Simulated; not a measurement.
# K2Se4Nb2, a composed functional: a self-consistent calculation at fixed positions

Program: an electronic-structure code (development build), plane waves with its own PAW datasets. The cell is disordered. It was generated, and needn't be a real material.

## Input

Lengths are in Å, energies in eV and positions fractional. Keys for the starting density, mixing and convergence are left out.

```yaml
crystal:
  lattice:
    - [7.05102, -0.032665, 0.909348]
    - [-0.340136, 4.813566, 0.613482]
    - [-0.188199, 0.457861, 5.834985]
  atoms:
    - { symbol: K, position: [0.127413, 0.634536, 0.644807] }
    - { symbol: K, position: [0.45345, 0.376004, 0.281221] }
    - { symbol: Se, position: [0.535415, 0.53088, 0.732029] }
    - { symbol: Se, position: [0.015851, 0.05707, 0.906632] }
    - { symbol: Se, position: [0.781294, 0.787224, 0.214558] }
    - { symbol: Se, position: [0.684407, 0.016634, 0.597307] }
    - { symbol: Nb, position: [0.005271, 0.212053, 0.322276] }
    - { symbol: Nb, position: [0.391648, 0.965521, 0.93285] }
kpoints:
  mp_grid: { grid: [3, 4, 3], shift: [0.5, 0.5, 0.0] }
magnetization:
  spin_polarized: false
scf:
  occupations: { method: fermi_dirac, width: 0.0518 }
  lower_state_search: "off"
hamiltonian:
  pseudopotentials: { kind: paw }
  xc: { exchange: r2scan, correlation: pbe }
basis:
  ecutwfc: 500
```

## Result

- Free energy: -34117.8531 eV per cell, -4264.7316 eV per atom (its zero depends on the PAW datasets)
- Energy extrapolated to zero smearing: -34117.8153 eV per cell
- Valence electrons: 108
- k-points at the start of the run: 18
- Spin: not polarised

Electrons near each atom are the smooth valence density's integral over a sphere (radii in Å: K 1.40, Se 1.40, Nb 1.40). The spheres may overlap, only waves up to 11 Å⁻¹ are summed, and the values aren't ionic charges.

| Atom | Electrons |
|---|---|
| K 1 | 7.96 |
| K 2 | 7.99 |
| Se 3 | 15.14 |
| Se 4 | 15.16 |
| Se 5 | 15.03 |
| Se 6 | 15.20 |
| Nb 7 | 11.08 |
| Nb 8 | 11.04 |

Long-wave Fourier components of the smooth valence density, as its integral over the cell times exp(-iG·r), in electrons:

| h k l | d, Å | Re | Im |
|---|---|---|---|
| 1 0 0 | 7.055 | -2.35 | 14.4 |
| 0 0 1 | 5.697 | 0.80 | 9.76 |
| 0 1 0 | 4.746 | 18.3 | 2.49 |
| 1 0 1 | 4.691 | 12.7 | -23.6 |
| 1 0 -1 | 4.212 | -2.08 | 2.11 |
| 0 1 1 | 4.099 | 8.28 | 4.49 |
| 1 -1 0 | 4.091 | 25.4 | 15.7 |
| 1 1 0 | 3.801 | 7.49 | 2.97 |
| 1 1 1 | 3.560 | 4.22 | 0.59 |
| 1 -1 -1 | 3.528 | 12.1 | -0.66 |
| 2 0 0 | 3.527 | 17.3 | -7.05 |
| 0 1 -1 | 3.317 | 12.5 | 1.81 |
| 2 0 1 | 3.158 | 28.1 | 27.2 |
| 1 -1 1 | 3.150 | 9.16 | -20.6 |

This state isn't known to be the ground state.
